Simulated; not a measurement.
# Mo2Sn8, a composed functional: a self-consistent calculation at fixed positions

Program: an electronic-structure code (development build), plane waves with its own PAW datasets. The cell is a known structure type with other elements put in, at an estimated volume. It was generated, and needn't be a real material.

## Input

Lengths are in Å, energies in eV and positions fractional. Keys for the starting density, mixing and convergence are left out.

```yaml
crystal:
  lattice:
    - [6.01673855, 0.0, 0.0]
    - [3.00836877, -6.30721265, 0.0]
    - [2.32325569, 0.0, -6.1678529]
  atoms:
    - { symbol: Mo, position: [0.06241, 0.87518, 0.75] }
    - { symbol: Mo, position: [0.93759, 0.12482, 0.25] }
    - { symbol: Sn, position: [0.36236, 0.82282, 0.32203] }
    - { symbol: Sn, position: [0.81482, 0.82282, 0.17797] }
    - { symbol: Sn, position: [0.63764, 0.17718, 0.67797] }
    - { symbol: Sn, position: [0.18518, 0.17718, 0.82203] }
    - { symbol: Sn, position: [0.49503, 0.5577, 0.81004] }
    - { symbol: Sn, position: [0.94727, 0.5577, 0.68996] }
    - { symbol: Sn, position: [0.50497, 0.4423, 0.18996] }
    - { symbol: Sn, position: [0.05273, 0.4423, 0.31004] }
kpoints:
  mp_grid: { grid: [4, 3, 3], shift: [0.0, 0.5, 0.5] }
magnetization:
  spin_polarized: false
scf:
  occupations: { method: methfessel_paxton, width: 0.0549 }
  lower_state_search: "off"
hamiltonian:
  pseudopotentials: { kind: paw }
  xc: { exchange: rpw86, correlation: pbe }
basis:
  ecutwfc: 420
```

## Result

- Free energy: -58571.9755 eV per cell, -5857.1976 eV per atom (its zero depends on the PAW datasets)
- Energy extrapolated to zero smearing: -58571.9749 eV per cell
- Valence electrons: 140
- k-points at the start of the run: 19
- Spin: not polarised

Electrons near each atom are the smooth valence density's integral over a sphere (radii in Å: Mo 1.40, Sn 1.40). The spheres may overlap, only waves up to 11 Å⁻¹ are summed, and the values aren't ionic charges.

| Atom | Electrons |
|---|---|
| Mo 1 | 12.69 |
| Mo 2 | 12.69 |
| Sn 3 | 12.57 |
| Sn 4 | 12.57 |
| Sn 5 | 12.57 |
| Sn 6 | 12.57 |
| Sn 7 | 12.65 |
| Sn 8 | 12.65 |
| Sn 9 | 12.65 |
| Sn 10 | 12.65 |

Long-wave Fourier components of the smooth valence density, as its integral over the cell times exp(-iG·r), in electrons:

| h k l | d, Å | Re | Im |
|---|---|---|---|
| 0 1 0 | 6.307 | -6.64 | 0.00 |
| 1 0 0 | 5.142 | 13.9 | 0.00 |
| 1 1 0 | 5.142 | 13.9 | 0.00 |
| 1 0 1 | 4.777 | -0.21 | 0.00 |
| 1 1 1 | 4.777 | 0.21 | 0.00 |
| 0 1 1 | 4.410 | 5.31 | 0.00 |
| 0 1 -1 | 4.410 | -5.31 | 0.00 |
| 1 0 -1 | 3.442 | -9.07 | 0.00 |
| 1 1 -1 | 3.442 | 9.07 | 0.00 |
| 1 -1 0 | 3.369 | 9.81 | 0.00 |
| 1 2 0 | 3.369 | 9.81 | 0.00 |
| 1 -1 1 | 3.260 | 50.2 | 0.00 |
| 1 2 1 | 3.260 | -50.2 | 0.00 |
| 0 2 0 | 3.154 | 4.65 | 0.00 |

This state isn't known to be the ground state.
